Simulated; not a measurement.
# Y3Ga3Mg3, a composed functional: a self-consistent calculation at fixed positions

Program: an electronic-structure code (development build), plane waves with its own PAW datasets. The cell is a slab in vacuum. It was generated, and needn't be a real material.

## Input

Lengths are in Å, energies in eV and positions fractional. Keys for the starting density, mixing and convergence are left out.

```yaml
crystal:
  lattice:
    - [7.184082, 0.0, 0.0]
    - [-0.008589, 4.43854, 0.0]
    - [0.0, 0.0, 16.431304]
  atoms:
    - { symbol: "Y", position: [0.56941, 0.467069, 0.108083] }
    - { symbol: "Y", position: [0.076659, 0.526525, 0.057489] }
    - { symbol: "Y", position: [0.922169, 0.505731, 0.283166] }
    - { symbol: Ga, position: [0.372857, 0.997486, 0.017294] }
    - { symbol: Ga, position: [0.894354, 0.02838, 0.157216] }
    - { symbol: Ga, position: [0.396565, 0.531638, 0.280391] }
    - { symbol: Mg, position: [0.266124, 0.993362, 0.345233] }
    - { symbol: Mg, position: [0.23534, 0.997757, 0.179035] }
    - { symbol: Mg, position: [0.631431, 0.018684, 0.269764] }
kpoints:
  mp_grid: { grid: [3, 4, 1], shift: [0.5, 0.0, 0.0] }
magnetization:
  spin_polarized: false
scf:
  occupations: { method: fermi_dirac, width: 0.0607 }
  lower_state_search: "off"
hamiltonian:
  pseudopotentials: { kind: paw }
  xc: { exchange: rpw86, correlation: none }
basis:
  ecutwfc: 420
```

## Result

- Free energy: -28582.8752 eV per cell, -3175.8750 eV per atom (its zero depends on the PAW datasets)
- Energy extrapolated to zero smearing: -28582.8222 eV per cell
- Valence electrons: 102
- k-points at the start of the run: 7
- Spin: not polarised

Electrons near each atom are the smooth valence density's integral over a sphere (radii in Å: Y 1.40, Ga 1.40, Mg 1.40). The spheres may overlap, only waves up to 11 Å⁻¹ are summed, and the values aren't ionic charges.

| Atom | Electrons |
|---|---|
| Y 1 | 8.80 |
| Y 2 | 8.81 |
| Y 3 | 8.79 |
| Ga 4 | 11.90 |
| Ga 5 | 12.19 |
| Ga 6 | 12.08 |
| Mg 7 | 8.98 |
| Mg 8 | 9.12 |
| Mg 9 | 9.08 |

Long-wave Fourier components of the smooth valence density, as its integral over the cell times exp(-iG·r), in electrons:

| h k l | d, Å | Re | Im |
|---|---|---|---|
| 0 0 1 | 16.431 | 30.9 | -72.2 |
| 0 0 2 | 8.216 | -22.3 | -17.6 |
| 1 0 0 | 7.184 | -6.93 | -16.1 |
| 1 0 1 | 6.582 | -6.03 | -1.71 |
| 1 0 -1 | 6.582 | 5.48 | -7.53 |
| 0 0 3 | 5.477 | 13.7 | 4.18 |
| 1 0 2 | 5.408 | 6.06 | -15.3 |
| 1 0 -2 | 5.408 | -6.62 | -0.12 |
| 0 1 0 | 4.439 | 13.9 | -0.18 |
| 1 0 3 | 4.356 | -18.4 | -22.0 |
| 1 0 -3 | 4.356 | -9.63 | -10.5 |
| 0 1 1 | 4.285 | 5.55 | -9.24 |
| 0 1 -1 | 4.285 | 6.19 | 6.42 |
| 0 0 4 | 4.108 | 8.50 | -20.6 |

This state isn't known to be the ground state.
